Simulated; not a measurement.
# V2Ti4O8, PBE +U: a self-consistent calculation at fixed positions

Program: an electronic-structure code (development build), plane waves with its own PAW datasets. The cell is a known structure type with other elements put in, at an estimated volume. It was generated, and needn't be a real material.

## Input

Lengths are in Å, energies in eV and positions fractional. Keys for the starting density, mixing and convergence are left out.

```yaml
crystal:
  lattice:
    - [0.0, 4.23367458, 4.23367458]
    - [4.23367458, 0.0, 4.23367458]
    - [4.23367458, 4.23367458, 0.0]
  atoms:
    - { symbol: V, position: [0.125, 0.125, 0.125], spin: -2.0 }
    - { symbol: V, position: [0.875, 0.875, 0.875], spin: -2.0 }
    - { symbol: Ti, position: [0.5, 0.5, 0.5], spin: 1.0 }
    - { symbol: Ti, position: [0.0, 0.5, 0.5], spin: 1.0 }
    - { symbol: Ti, position: [0.5, 0.5, 0.0], spin: 1.0 }
    - { symbol: Ti, position: [0.5, 0.0, 0.5], spin: 1.0 }
    - { symbol: O, position: [0.262, 0.262, 0.262], spin: 0.0 }
    - { symbol: O, position: [0.286, 0.738, 0.738], spin: 0.0 }
    - { symbol: O, position: [0.262, 0.262, 0.714], spin: 0.0 }
    - { symbol: O, position: [0.738, 0.286, 0.738], spin: 0.0 }
    - { symbol: O, position: [0.714, 0.262, 0.262], spin: 0.0 }
    - { symbol: O, position: [0.738, 0.738, 0.738], spin: 0.0 }
    - { symbol: O, position: [0.262, 0.714, 0.262], spin: 0.0 }
    - { symbol: O, position: [0.738, 0.738, 0.286], spin: 0.0 }
kpoints:
  mp_grid: { grid: [4, 4, 4], shift: [0.0, 0.0, 0.0] }
magnetization:
  spin_polarized: true
scf:
  occupations: { method: fermi_dirac }
hamiltonian:
  pseudopotentials: { kind: paw }
  xc: pbe
  hubbard:
    projectors: all-electron-ortho-atomic
    sites: [{ species: Ti, l: d, u_eff: 5.35 }]
basis:
  ecutwfc: 420
```

## Result

- Free energy: -20361.5953 eV per cell, -1454.3997 eV per atom (its zero depends on the PAW datasets)
- Energy extrapolated to zero smearing: -20361.5039 eV per cell
- Valence electrons: 122
- k-points at the start of the run: 36 (the crystal's symmetry wasn't imposed)
- Spin: collinear
- Total spin moment of the cell: about -2.0 μB

Electrons near each atom are the smooth valence density's integral over a sphere (radii in Å: V 1.40, Ti 1.40, O 0.95). The spheres may overlap, only waves up to 11 Å⁻¹ are summed, and the values aren't ionic charges. The spin moments are the program's own, from other spheres that don't overlap.

| Atom | Electrons | Spin moment, μB |
|---|---|---|
| V 1 | 12.46 | -1.91 |
| V 2 | 12.46 | -1.91 |
| Ti 3 | 11.70 | 0.64 |
| Ti 4 | 11.69 | 0.64 |
| Ti 5 | 11.69 | 0.62 |
| Ti 6 | 11.70 | 0.63 |
| O 7 | 5.85 | -0.01 |
| O 8 | 5.85 | -0.01 |
| O 9 | 5.85 | 0.00 |
| O 10 | 5.85 | -0.01 |
| O 11 | 5.85 | -0.01 |
| O 12 | 5.85 | -0.01 |
| O 13 | 5.85 | -0.01 |
| O 14 | 5.85 | 0.00 |

Long-wave Fourier components of the smooth valence density, as its integral over the cell times exp(-iG·r), in electrons:

| h k l | d, Å | Re | Im |
|---|---|---|---|
| 0 0 1 | 4.889 | -8.86 | 0.00 |
| 0 1 0 | 4.889 | -8.91 | 0.00 |
| 1 0 0 | 4.889 | -8.86 | 0.00 |
| 1 1 1 | 4.889 | 8.92 | 0.00 |
| 1 0 1 | 4.234 | 0.02 | 0.00 |
| 0 1 -1 | 2.994 | 17.5 | 0.00 |
| 1 0 -1 | 2.994 | 17.5 | 0.00 |
| 1 1 2 | 2.994 | -17.6 | 0.00 |
| 1 2 1 | 2.994 | -17.5 | 0.00 |
| 1 -1 0 | 2.994 | 17.6 | 0.00 |
| 2 1 1 | 2.994 | -17.5 | 0.00 |
| 0 1 2 | 2.553 | -21.8 | 0.00 |
| 0 2 1 | 2.553 | -22.1 | 0.00 |
| 1 0 2 | 2.553 | -22.1 | 0.00 |

This state isn't known to be the ground state.
